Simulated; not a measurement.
# Co4Sb12, r2SCAN: a self-consistent calculation at fixed positions

Program: an electronic-structure code (development build), plane waves with its own PAW datasets. The cell is strained, with displaced atoms. It was generated, and needn't be a real material.

## Input

Lengths are in Å, energies in eV and positions fractional. Keys for the starting density, mixing and convergence are left out.

```yaml
crystal:
  lattice:
    - [-4.315499, 4.516639, 4.409531]
    - [4.396371, -4.472693, 4.446457]
    - [4.26938, 4.426574, -4.365585]
  atoms:
    - { symbol: Co, position: [0.501429, 0.497436, 0.501825] }
    - { symbol: Co, position: [0.004846, 0.002097, 0.504676] }
    - { symbol: Co, position: [0.483775, 0.994938, 0.984104] }
    - { symbol: Co, position: [0.994243, 0.496377, 0.001841] }
    - { symbol: Sb, position: [0.49166, 0.156196, 0.34022] }
    - { symbol: Sb, position: [0.827297, 0.158812, 0.666951] }
    - { symbol: Sb, position: [0.502904, 0.831626, 0.662701] }
    - { symbol: Sb, position: [0.177907, 0.857897, 0.348506] }
    - { symbol: Sb, position: [0.332482, 0.498036, 0.156258] }
    - { symbol: Sb, position: [0.66255, 0.81011, 0.153701] }
    - { symbol: Sb, position: [0.654095, 0.497725, 0.829759] }
    - { symbol: Sb, position: [0.330387, 0.180563, 0.840973] }
    - { symbol: Sb, position: [0.148839, 0.321103, 0.482956] }
    - { symbol: Sb, position: [0.154976, 0.665397, 0.828068] }
    - { symbol: Sb, position: [0.845366, 0.67334, 0.509195] }
    - { symbol: Sb, position: [0.839545, 0.327179, 0.176027] }
kpoints:
  mp_grid: { grid: [3, 3, 3], shift: [0.0, 0.0, 0.5] }
magnetization:
  spin_polarized: false
scf:
  occupations: { method: fermi_dirac }
  lower_state_search: "off"
hamiltonian:
  pseudopotentials: { kind: paw }
  xc: r2scan
basis:
  ecutwfc: 500
```

## Result

- Free energy: -98516.5756 eV per cell, -6157.2860 eV per atom (its zero depends on the PAW datasets)
- Energy extrapolated to zero smearing: -98516.5704 eV per cell
- Valence electrons: 248
- k-points at the start of the run: 14
- Spin: not polarised

Electrons near each atom are the smooth valence density's integral over a sphere (radii in Å: Co 1.39, Sb 1.40). The spheres may overlap, only waves up to 11 Å⁻¹ are summed, and the values aren't ionic charges.

| Atom | Electrons |
|---|---|
| Co 1 | 17.34 |
| Co 2 | 17.52 |
| Co 3 | 17.26 |
| Co 4 | 17.26 |
| Sb 5 | 13.28 |
| Sb 6 | 13.27 |
| Sb 7 | 13.28 |
| Sb 8 | 13.32 |
| Sb 9 | 13.28 |
| Sb 10 | 13.24 |
| Sb 11 | 13.31 |
| Sb 12 | 13.32 |
| Sb 13 | 13.27 |
| Sb 14 | 13.25 |
| Sb 15 | 13.25 |
| Sb 16 | 13.25 |

Long-wave Fourier components of the smooth valence density, as the integral over the cell of the density times exp(-iG·r), in electrons:

| h k l | d, Å | Re | Im |
|---|---|---|---|
| 1 0 0 | 6.324 | -11.8 | -2.37 |
| 0 1 -1 | 6.261 | -14.2 | -0.16 |
| 1 -1 0 | 6.256 | -9.20 | -1.72 |
| 0 1 0 | 6.251 | -11.2 | -1.14 |
| 0 0 1 | 6.190 | -13.9 | 2.90 |
| 1 0 -1 | 6.136 | -12.5 | 1.12 |
| 1 -1 1 | 4.471 | -53.8 | 0.99 |
| 1 1 -1 | 4.427 | -52.6 | -1.03 |
| 1 -1 -1 | 4.332 | -55.5 | 2.26 |
| 2 -1 0 | 3.639 | -14.8 | 1.62 |
| 1 -2 1 | 3.638 | -17.2 | -1.44 |
| 1 1 0 | 3.636 | -11.2 | -5.97 |
| 1 0 1 | 3.636 | -14.0 | -2.38 |
| 0 2 -1 | 3.625 | -11.6 | -0.03 |

This state isn't known to be the ground state. Spin polarisation was switched off, and a magnetic state may lie much lower.
